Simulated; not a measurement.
# Co2O6KPr, r2SCAN: a self-consistent calculation at fixed positions

Program: an electronic-structure code (development build), plane waves with its own PAW datasets. The cell is a known structure type with other elements put in, then strained and with its atoms displaced. It was generated, and needn't be a real material.

## Input

Lengths are in Å, energies in eV and positions fractional. Keys for the starting density, mixing and convergence are left out.

```yaml
crystal:
  lattice:
    - [4.037839, -0.068634, -0.083503]
    - [-0.068634, 4.014592, 0.026802]
    - [-0.163058, 0.052337, 7.363786]
  atoms:
    - { symbol: Co, position: [0.545153, 0.514067, 0.25555] }
    - { symbol: Co, position: [0.504521, 0.52057, 0.721076] }
    - { symbol: O, position: [0.50873, 0.016477, 0.199957] }
    - { symbol: O, position: [0.997324, 0.499863, 0.228982] }
    - { symbol: O, position: [0.548487, 0.002049, 0.780066] }
    - { symbol: O, position: [0.998903, 0.543003, 0.787661] }
    - { symbol: K, position: [0.028993, 0.050045, 0.988633] }
    - { symbol: Pr, position: [0.967505, 0.000534, 0.516629] }
    - { symbol: O, position: [0.477684, 0.539763, 0.004153] }
    - { symbol: O, position: [0.506879, 0.517126, 0.49546] }
kpoints:
  mp_grid: { grid: [5, 5, 3], shift: [0.5, 0.0, 0.5] }
magnetization:
  spin_polarized: false
scf:
  occupations: { method: fermi_dirac }
  lower_state_search: standard
hamiltonian:
  pseudopotentials: { kind: paw }
  xc: r2scan
basis:
  ecutwfc: 500
```

## Result

- Free energy: -22160.8005 eV per cell, -2216.0801 eV per atom (its zero depends on the PAW datasets)
- Energy extrapolated to zero smearing: -22160.5376 eV per cell
- Valence electrons: 92
- k-points at the start of the run: 38
- Spin: not polarised

Electrons near each atom are the smooth valence density's integral over a sphere (radii in Å: Co 1.39, O 0.95, K 1.40, Pr 1.40). The spheres may overlap, only waves up to 11 Å⁻¹ are summed, and the values aren't ionic charges.

| Atom | Electrons |
|---|---|
| Co 1 | 17.57 |
| Co 2 | 17.54 |
| O 3 | 5.51 |
| O 4 | 5.56 |
| O 5 | 5.55 |
| O 6 | 5.53 |
| K 7 | 8.04 |
| Pr 8 | 10.18 |
| O 9 | 5.49 |
| O 10 | 5.86 |

Long-wave Fourier components of the smooth valence density, as its integral over the cell times exp(-iG·r), in electrons:

| h k l | d, Å | Re | Im |
|---|---|---|---|
| 0 0 1 | 7.358 | -1.10 | 1.20 |
| 1 0 0 | 4.033 | -23.4 | 6.22 |
| 0 1 0 | 4.013 | -23.9 | 3.64 |
| 0 0 2 | 3.679 | -21.4 | -4.61 |
| 1 0 -1 | 3.602 | -0.64 | -4.21 |
| 0 1 1 | 3.542 | 0.54 | 0.71 |
| 0 1 -1 | 3.504 | 4.64 | -3.39 |
| 1 0 1 | 3.475 | 3.73 | -2.17 |
| 1 -1 0 | 2.894 | 25.3 | 2.27 |
| 1 1 0 | 2.798 | 23.8 | -5.56 |
| 1 0 -2 | 2.777 | 22.9 | -10.3 |
| 1 -1 -1 | 2.730 | -2.64 | -0.23 |
| 0 1 2 | 2.729 | 23.9 | -1.68 |
| 0 1 -2 | 2.695 | 23.6 | -4.30 |

This state isn't known to be the ground state.
